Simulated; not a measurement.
# Cl9Mn3Cs3, PBE: a self-consistent calculation at fixed positions

Program: an electronic-structure code (development build), plane waves with its own PAW datasets. The cell matches entry 2106968 of the Crystallography Open Database, at 0.968 times its volume per atom.

## Input

Lengths are in Å, energies in eV and positions fractional. Keys for the starting density, mixing and convergence are left out.

```yaml
crystal:
  lattice:
    - [3.60575707, 2.0817831, 9.06138128]
    - [-3.60575707, 2.0817831, 9.06138128]
    - [0.0, -4.1635662, 9.06138128]
  atoms:
    - { symbol: Cl, position: [0.0069, 0.0069, 0.4887] }
    - { symbol: Cl, position: [0.4887, 0.0069, 0.0069] }
    - { symbol: Cl, position: [0.0069, 0.4887, 0.0069] }
    - { symbol: Cl, position: [0.2179, 0.2179, 0.7355] }
    - { symbol: Cl, position: [0.7355, 0.2179, 0.2179] }
    - { symbol: Cl, position: [0.2179, 0.7355, 0.2179] }
    - { symbol: Mn, position: [0.116, 0.116, 0.116], spin: 4.5 }
    - { symbol: Mn, position: [0.9998, 0.9998, 0.9998], spin: 4.5 }
    - { symbol: Cs, position: [0.7184, 0.7184, 0.7184] }
    - { symbol: Cl, position: [0.7869, 0.7869, 0.2543] }
    - { symbol: Cl, position: [0.2543, 0.7869, 0.7869] }
    - { symbol: Cl, position: [0.7869, 0.2543, 0.7869] }
    - { symbol: Cs, position: [0.4968, 0.4968, 0.4968] }
    - { symbol: Mn, position: [0.8841, 0.8841, 0.8841], spin: -4.5 }
    - { symbol: Cs, position: [0.2817, 0.2817, 0.2817] }
kpoints:
  mp_grid: { grid: [3, 3, 3], shift: [0.5, 0.5, 0.5] }
magnetization:
  spin_polarized: true
scf:
  occupations: { method: fermi_dirac }
hamiltonian:
  pseudopotentials: { kind: paw }
  xc: pbe
basis:
  ecutwfc: 420
```

## Result

- Free energy: -38446.7508 eV per cell, -2563.1167 eV per atom (its zero depends on the PAW datasets)
- Energy extrapolated to zero smearing: -38446.7507 eV per cell
- Valence electrons: 135
- k-points at the start of the run: 6
- Spin: collinear
- Total spin moment of the cell: about 5.0 μB

Electrons near each atom are the smooth valence density's integral over a sphere (radii in Å: Cl 1.28, Mn 1.40, Cs 1.40). The spheres may overlap, only waves up to 11 Å⁻¹ are summed, and the values aren't ionic charges. The spin moments are the program's own, from other spheres that don't overlap.

| Atom | Electrons | Spin moment, μB |
|---|---|---|
| Cl 1 | 6.26 | 0.01 |
| Cl 2 | 6.26 | 0.01 |
| Cl 3 | 6.26 | 0.01 |
| Cl 4 | 6.24 | 0.08 |
| Cl 5 | 6.24 | 0.08 |
| Cl 6 | 6.24 | 0.08 |
| Mn 7 | 13.99 | 4.24 |
| Mn 8 | 13.99 | 4.29 |
| Cs 9 | 6.69 | 0.00 |
| Cl 10 | 6.26 | 0.01 |
| Cl 11 | 6.26 | 0.01 |
| Cl 12 | 6.26 | 0.01 |
| Cs 13 | 6.69 | 0.01 |
| Mn 14 | 13.92 | -4.28 |
| Cs 15 | 6.69 | 0.00 |

Long-wave Fourier components of the smooth valence density, as its integral over the cell times exp(-iG·r), in electrons:

| h k l | d, Å | Re | Im |
|---|---|---|---|
| 1 1 1 | 9.061 | -2.24 | -0.07 |
| 1 0 0 | 6.087 | 34.5 | -1.19 |
| 0 0 1 | 6.087 | 34.5 | -1.19 |
| 0 1 0 | 6.087 | 34.5 | -1.19 |
| 1 0 1 | 5.675 | 16.8 | 0.16 |
| 1 1 0 | 5.675 | 16.8 | 0.16 |
| 0 1 1 | 5.675 | 16.8 | 0.16 |
| 2 1 1 | 4.598 | -11.1 | 1.96 |
| 1 1 2 | 4.598 | -11.1 | 1.96 |
| 1 2 1 | 4.598 | -11.1 | 1.96 |
| 2 2 2 | 4.531 | 3.70 | 0.20 |
| 2 1 2 | 4.101 | -11.1 | 0.75 |
| 2 2 1 | 4.101 | -11.1 | 0.75 |
| 1 2 2 | 4.101 | -11.1 | 0.75 |

This state isn't known to be the ground state.
